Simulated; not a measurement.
# Ga2Pt2Mn2, r2SCAN with spin-orbit coupling: a self-consistent calculation at fixed positions

Program: an electronic-structure code (development build), plane waves with its own PAW datasets. The cell matches entry 1523336 of the Crystallography Open Database, at 0.988 times its volume per atom.

## Input

Lengths are in Å, energies in eV and positions fractional. Keys for the starting density, mixing and convergence are left out.

```yaml
crystal:
  lattice:
    - [4.311046, 0.0, 0.0]
    - [-2.155523, 3.733478, 0.0]
    - [0.0, 0.0, 5.554158]
  atoms:
    - { symbol: Ga, position: [0.3333, 0.6667, 0.75] }
    - { symbol: Ga, position: [0.6666, 0.3333, 0.25] }
    - { symbol: Pt, position: [0.3333, 0.6667, 0.25] }
    - { symbol: Pt, position: [0.6666, 0.3333, 0.75] }
    - { symbol: Mn, position: [0.0, 0.0, 0.0], spin: 4.5, spin_axis: [0.0, 0.0, 1.0] }
    - { symbol: Mn, position: [0.0, 0.0, 0.5], spin: 4.5, spin_axis: [0.0, 0.0, 1.0] }
kpoints:
  mp_grid: { grid: [5, 5, 3], shift: [0.0, 0.0, 0.0] }
magnetization:
  noncollinear: true
  spin_orbit: true
scf:
  occupations: { method: fermi_dirac, width: 0.0113 }
hamiltonian:
  pseudopotentials: { kind: paw_fr }
  xc: r2scan
basis:
  ecutwfc: 500
```

## Result

- Free energy: -40409.1201 eV per cell, -6734.8534 eV per atom (its zero depends on the PAW datasets)
- Energy extrapolated to zero smearing: -40409.1198 eV per cell
- Valence electrons: 92
- k-points at the start of the run: 30
- Spin: spinor wavefunctions
- Total spin moment of the cell: about (0.0, 0.0, 7.8) μB

Electrons near each atom are the smooth valence density's integral over a sphere (radii in Å: Ga 1.40, Pt 1.40, Mn 1.40). The spheres may overlap, only waves up to 11 Å⁻¹ are summed, and the values aren't ionic charges. The spin moments are the program's own, under a smooth weight round each atom that overlaps its neighbours', so an atom can show some of a neighbour's spin and they needn't add up to the total.

| Atom | Electrons | Spin moment (x, y, z), μB |
|---|---|---|
| Ga 1 | 12.44 | 0.00, 0.00, -0.07 |
| Ga 2 | 12.44 | 0.00, 0.00, -0.07 |
| Pt 3 | 17.19 | 0.00, 0.00, 0.07 |
| Pt 4 | 17.19 | 0.00, 0.00, 0.07 |
| Mn 5 | 14.16 | 0.00, 0.00, 3.68 |
| Mn 6 | 14.16 | 0.00, 0.00, 3.68 |

Long-wave Fourier components of the smooth valence density, as its integral over the cell times exp(-iG·r), in electrons:

| h k l | d, Å | Re | Im |
|---|---|---|---|
| 0 1 0 | 3.733 | 0.22 | 0.00 |
| 1 0 0 | 3.733 | 0.20 | -0.01 |
| 1 -1 0 | 3.733 | 0.20 | -0.01 |
| 0 1 1 | 3.099 | 3.40 | 0.00 |
| 0 1 -1 | 3.099 | -3.40 | 0.00 |
| 1 0 1 | 3.099 | -3.40 | 0.00 |
| 1 0 -1 | 3.099 | 3.40 | 0.00 |
| 1 -1 1 | 3.099 | 3.40 | 0.00 |
| 1 -1 -1 | 3.099 | -3.40 | 0.00 |
| 0 0 2 | 2.777 | -17.9 | 0.00 |
| 0 1 2 | 2.228 | 31.7 | 0.00 |
| 0 1 -2 | 2.228 | 31.7 | 0.00 |
| 1 0 2 | 2.228 | 31.7 | 0.00 |
| 1 0 -2 | 2.228 | 31.7 | 0.00 |

This state isn't known to be the ground state.
